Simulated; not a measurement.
# F8Ag2Na2, r2SCAN: a self-consistent calculation at fixed positions

Program: an electronic-structure code (development build), plane waves with its own PAW datasets. The cell is a slab in vacuum. It was generated, and needn't be a real material.

## Input

Lengths are in Å, energies in eV and positions fractional. Keys for the starting density, mixing and convergence are left out.

```yaml
crystal:
  lattice:
    - [6.399388, 0.0, 0.0]
    - [2.14491, 5.074766, 0.0]
    - [0.0, 0.0, 17.375215]
  atoms:
    - { symbol: F, position: [0.166561, 0.559425, 0.262958] }
    - { symbol: F, position: [0.771048, 0.283622, 0.025573] }
    - { symbol: F, position: [0.017942, 0.318414, 0.154207] }
    - { symbol: F, position: [0.94049, 0.876628, 0.125714] }
    - { symbol: F, position: [0.322106, 0.659932, 0.041664] }
    - { symbol: F, position: [0.394061, 0.105393, 0.095156] }
    - { symbol: F, position: [0.600359, 0.865711, 0.231864] }
    - { symbol: F, position: [0.548013, 0.380687, 0.180414] }
    - { symbol: Ag, position: [0.285784, 0.34885, 0.183516] }
    - { symbol: Ag, position: [0.039815, 0.944048, 0.035703] }
    - { symbol: Na, position: [0.906434, 0.038851, 0.242108] }
    - { symbol: Na, position: [0.674138, 0.649103, 0.11207] }
kpoints:
  mp_grid: { grid: [3, 4, 1], shift: [0.0, 0.0, 0.0] }
magnetization:
  spin_polarized: false
scf:
  occupations: { method: fermi_dirac }
  lower_state_search: "off"
hamiltonian:
  pseudopotentials: { kind: paw }
  xc: r2scan
basis:
  ecutwfc: 500
```

## Result

- Free energy: -24657.2270 eV per cell, -2054.7689 eV per atom (its zero depends on the PAW datasets)
- Energy extrapolated to zero smearing: -24657.1472 eV per cell
- Valence electrons: 112
- k-points at the start of the run: 7
- Spin: not polarised

Electrons near each atom are the smooth valence density's integral over a sphere (radii in Å: F 0.96, Ag 1.40, Na 1.40). The spheres may overlap, only waves up to 11 Å⁻¹ are summed, and the values aren't ionic charges.

| Atom | Electrons |
|---|---|
| F 1 | 6.78 |
| F 2 | 6.65 |
| F 3 | 6.76 |
| F 4 | 6.77 |
| F 5 | 6.69 |
| F 6 | 6.67 |
| F 7 | 6.59 |
| F 8 | 6.81 |
| Ag 9 | 19.28 |
| Ag 10 | 18.54 |
| Na 11 | 8.20 |
| Na 12 | 8.28 |

Long-wave Fourier components of the smooth valence density, as the integral over the cell of the density times exp(-iG·r), in electrons:

| h k l | d, Å | Re | Im |
|---|---|---|---|
| 0 0 1 | 17.375 | 64.4 | -73.6 |
| 0 0 2 | 8.688 | -8.43 | -61.1 |
| 1 0 0 | 5.894 | 12.1 | -10.3 |
| 0 0 3 | 5.792 | -17.3 | -10.1 |
| 1 0 1 | 5.582 | 1.42 | -7.12 |
| 1 0 -1 | 5.582 | 17.9 | -1.65 |
| 0 1 0 | 5.075 | 4.17 | -6.48 |
| 1 1 0 | 4.904 | 12.7 | 15.8 |
| 1 0 2 | 4.878 | 3.65 | 3.05 |
| 1 0 -2 | 4.878 | 14.7 | 4.90 |
| 0 1 1 | 4.871 | -0.69 | 2.40 |
| 0 1 -1 | 4.871 | 16.2 | -5.13 |
| 1 1 1 | 4.720 | 33.3 | 6.27 |
| 1 1 -1 | 4.720 | 1.30 | -3.79 |

This state isn't known to be the ground state.
